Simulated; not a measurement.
# Ba2Ag2Bi2, PBE: a self-consistent calculation at fixed positions

Program: an electronic-structure code (development build), plane waves with its own PAW datasets. The cell is strained, with displaced atoms. It was generated, and needn't be a real material.

## Input

Lengths are in Å, energies in eV and positions fractional. Keys for the starting density, mixing and convergence are left out.

```yaml
crystal:
  lattice:
    - [5.051546, 0.115079, -0.015632]
    - [-2.426112, 4.25078, 0.203536]
    - [-0.028861, 0.417267, 9.714071]
  atoms:
    - { symbol: Ba, position: [0.02388, 0.017941, 0.996934] }
    - { symbol: Ba, position: [0.999143, 0.992321, 0.501761] }
    - { symbol: Ag, position: [0.316738, 0.66399, 0.252316] }
    - { symbol: Ag, position: [0.682685, 0.328635, 0.751048] }
    - { symbol: Bi, position: [0.341588, 0.654456, 0.747721] }
    - { symbol: Bi, position: [0.655226, 0.322455, 0.243319] }
kpoints:
  mp_grid: { grid: [4, 4, 2], shift: [0.0, 0.0, 0.0] }
magnetization:
  spin_polarized: false
scf:
  occupations: { method: fermi_dirac }
  lower_state_search: "off"
hamiltonian:
  pseudopotentials: { kind: paw }
  xc: pbe
basis:
  ecutwfc: 420
```

## Result

- Free energy: -51877.1009 eV per cell, -8646.1835 eV per atom (its zero depends on the PAW datasets)
- Energy extrapolated to zero smearing: -51877.0847 eV per cell
- Valence electrons: 88
- k-points at the start of the run: 20
- Spin: not polarised

Electrons near each atom are the smooth valence density's integral over a sphere (radii in Å: Ba 1.40, Ag 1.40, Bi 1.40). The spheres may overlap, only waves up to 11 Å⁻¹ are summed, and the values aren't ionic charges.

| Atom | Electrons |
|---|---|
| Ba 1 | 7.33 |
| Ba 2 | 7.32 |
| Ag 3 | 18.02 |
| Ag 4 | 18.03 |
| Bi 5 | 12.95 |
| Bi 6 | 12.93 |

Long-wave Fourier components of the smooth valence density, as the integral over the cell of the density times exp(-iG·r), in electrons:

| h k l | d, Å | Re | Im |
|---|---|---|---|
| 0 0 1 | 9.685 | 0.24 | 0.28 |
| 0 0 2 | 4.842 | -42.7 | -0.51 |
| 1 0 0 | 4.442 | -13.5 | -0.98 |
| 0 1 0 | 4.293 | -15.0 | -1.50 |
| 1 -1 0 | 4.266 | -16.6 | 0.54 |
| 1 0 1 | 4.096 | -10.3 | 0.24 |
| 0 1 1 | 4.060 | 8.13 | -2.19 |
| 1 0 -1 | 3.981 | 9.97 | -0.29 |
| 1 -1 -1 | 3.980 | -5.75 | -1.53 |
| 1 -1 1 | 3.831 | 5.73 | 0.03 |
| 0 1 -1 | 3.802 | -8.42 | -1.03 |
| 0 1 2 | 3.363 | 30.0 | 0.92 |
| 1 0 2 | 3.337 | 29.5 | -0.05 |
| 1 -1 -2 | 3.286 | 32.0 | -1.35 |

This state isn't known to be the ground state.
